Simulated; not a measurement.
# Pr2O6Al2, PBE: a self-consistent calculation at fixed positions

Program: an electronic-structure code (development build), plane waves with its own PAW datasets. The cell is strained, with displaced atoms. It was generated, and needn't be a real material.

## Input

Lengths are in Å, energies in eV and positions fractional. Keys for the starting density, mixing and convergence are left out.

```yaml
crystal:
  lattice:
    - [2.564759, 1.608518, 4.468163]
    - [-2.663437, 1.583323, 4.537809]
    - [-0.071159, -2.872462, 4.389567]
  atoms:
    - { symbol: Pr, position: [0.237559, 0.255732, 0.250146] }
    - { symbol: Pr, position: [0.78393, 0.739484, 0.760243] }
    - { symbol: O, position: [0.76122, 0.663707, 0.330884] }
    - { symbol: O, position: [0.234489, 0.710168, 0.720533] }
    - { symbol: O, position: [0.714364, 0.228779, 0.80256] }
    - { symbol: O, position: [0.187405, 0.32641, 0.694367] }
    - { symbol: O, position: [0.726321, 0.287984, 0.254502] }
    - { symbol: O, position: [0.270305, 0.740015, 0.238583] }
    - { symbol: Al, position: [0.943604, 0.013985, 0.996248] }
    - { symbol: Al, position: [0.529331, 0.441345, 0.530915] }
kpoints:
  mp_grid: { grid: [4, 4, 4], shift: [0.0, 0.0, 0.5] }
magnetization:
  spin_polarized: false
scf:
  occupations: { method: gaussian, width: 0.1028 }
  lower_state_search: "off"
hamiltonian:
  pseudopotentials: { kind: paw }
  xc: pbe
basis:
  ecutwfc: 420
```

## Result

- Free energy: -18358.7795 eV per cell, -1835.8780 eV per atom (its zero depends on the PAW datasets)
- Energy extrapolated to zero smearing: -18358.6601 eV per cell
- Valence electrons: 68
- k-points at the start of the run: 32
- Spin: not polarised

Electrons near each atom are the smooth valence density's integral over a sphere (radii in Å: Pr 1.40, O 0.95, Al 1.40). The spheres may overlap, only waves up to 11 Å⁻¹ are summed, and the values aren't ionic charges.

| Atom | Electrons |
|---|---|
| Pr 1 | 10.51 |
| Pr 2 | 10.61 |
| O 3 | 5.83 |
| O 4 | 5.83 |
| O 5 | 6.05 |
| O 6 | 5.81 |
| O 7 | 5.88 |
| O 8 | 5.70 |
| Al 9 | 4.02 |
| Al 10 | 6.03 |

Long-wave Fourier components of the smooth valence density, as the integral over the cell of the density times exp(-iG·r), in electrons:

| h k l | d, Å | Re | Im |
|---|---|---|---|
| 1 1 1 | 4.460 | -4.16 | -0.02 |
| 0 1 0 | 4.319 | -8.24 | -0.63 |
| 1 0 0 | 4.295 | 2.62 | 0.70 |
| 0 0 1 | 4.173 | -2.87 | 0.16 |
| 1 1 0 | 3.801 | -2.71 | 2.06 |
| 0 1 1 | 3.748 | -2.14 | -1.21 |
| 1 0 1 | 3.649 | -4.67 | 4.85 |
| 1 2 1 | 2.745 | 3.96 | -2.27 |
| 2 1 1 | 2.694 | 1.41 | -1.40 |
| 1 1 2 | 2.616 | 0.98 | -1.98 |
| 1 -1 0 | 2.613 | -0.80 | -0.50 |
| 1 0 -1 | 2.598 | 0.97 | -1.21 |
| 0 1 -1 | 2.575 | 4.81 | -2.42 |
| 2 2 1 | 2.347 | -2.83 | -1.40 |

This state isn't known to be the ground state. Spin polarisation was switched off, and a magnetic state may lie much lower.
